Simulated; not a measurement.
# Nb2Br2O2, a composed functional: a self-consistent calculation at fixed positions

Program: an electronic-structure code (development build), plane waves with its own PAW datasets. The cell is a known structure type with other elements put in, then strained and with its atoms displaced. It was generated, and needn't be a real material.

## Input

Lengths are in Å, energies in eV and positions fractional. Keys for the starting density, mixing and convergence are left out.

```yaml
crystal:
  lattice:
    - [3.934765, -0.001309, -0.000671]
    - [-0.001143, 3.430541, -0.000932]
    - [-0.001405, -0.002234, 8.212147]
  atoms:
    - { symbol: Nb, position: [0.001546, 0.513826, 0.113654] }
    - { symbol: Nb, position: [0.497632, 0.995737, 0.887306] }
    - { symbol: Br, position: [0.991402, 0.987496, 0.325467] }
    - { symbol: Br, position: [0.493907, 0.505942, 0.669821] }
    - { symbol: O, position: [0.002225, 0.988833, 0.959033] }
    - { symbol: O, position: [0.49415, 0.493819, 0.050015] }
kpoints:
  mp_grid: { grid: [5, 5, 3], shift: [0.5, 0.5, 0.5] }
magnetization:
  spin_polarized: false
scf:
  occupations: { method: fermi_dirac }
  lower_state_search: "off"
hamiltonian:
  pseudopotentials: { kind: paw }
  xc: { exchange: { rpbe: 0.39, b88: 0.61 }, correlation: pbe }
basis:
  ecutwfc: 420
```

## Result

- Free energy: -15853.6014 eV per cell, -2642.2669 eV per atom (its zero depends on the PAW datasets)
- Energy extrapolated to zero smearing: -15853.5253 eV per cell
- Valence electrons: 52
- k-points at the start of the run: 38
- Spin: not polarised

Electrons near each atom are the smooth valence density's integral over a sphere (radii in Å: Nb 1.40, Br 1.40, O 0.95). The spheres may overlap, only waves up to 11 Å⁻¹ are summed, and the values aren't ionic charges.

| Atom | Electrons |
|---|---|
| Nb 1 | 11.85 |
| Nb 2 | 11.72 |
| Br 3 | 6.34 |
| Br 4 | 6.29 |
| O 5 | 5.84 |
| O 6 | 5.83 |

Long-wave Fourier components of the smooth valence density, as its integral over the cell times exp(-iG·r), in electrons:

| h k l | d, Å | Re | Im |
|---|---|---|---|
| 0 0 1 | 8.212 | 22.9 | -0.45 |
| 0 0 2 | 4.106 | 6.29 | -0.65 |
| 1 0 0 | 3.935 | 0.00 | -0.41 |
| 1 0 -1 | 3.549 | -0.15 | 13.8 |
| 1 0 1 | 3.548 | 0.43 | -14.6 |
| 0 1 0 | 3.430 | -0.01 | 1.45 |
| 0 1 -1 | 3.166 | -0.07 | -5.80 |
| 0 1 1 | 3.165 | 0.45 | 6.99 |
| 1 0 -2 | 2.841 | 0.29 | 3.57 |
| 1 0 2 | 2.840 | -0.16 | -4.02 |
| 0 0 3 | 2.737 | 3.72 | -0.18 |
| 0 1 -2 | 2.633 | 0.17 | -19.3 |
| 0 1 2 | 2.632 | 0.26 | 19.4 |
| 1 -1 0 | 2.587 | 0.74 | -0.64 |

This state isn't known to be the ground state.
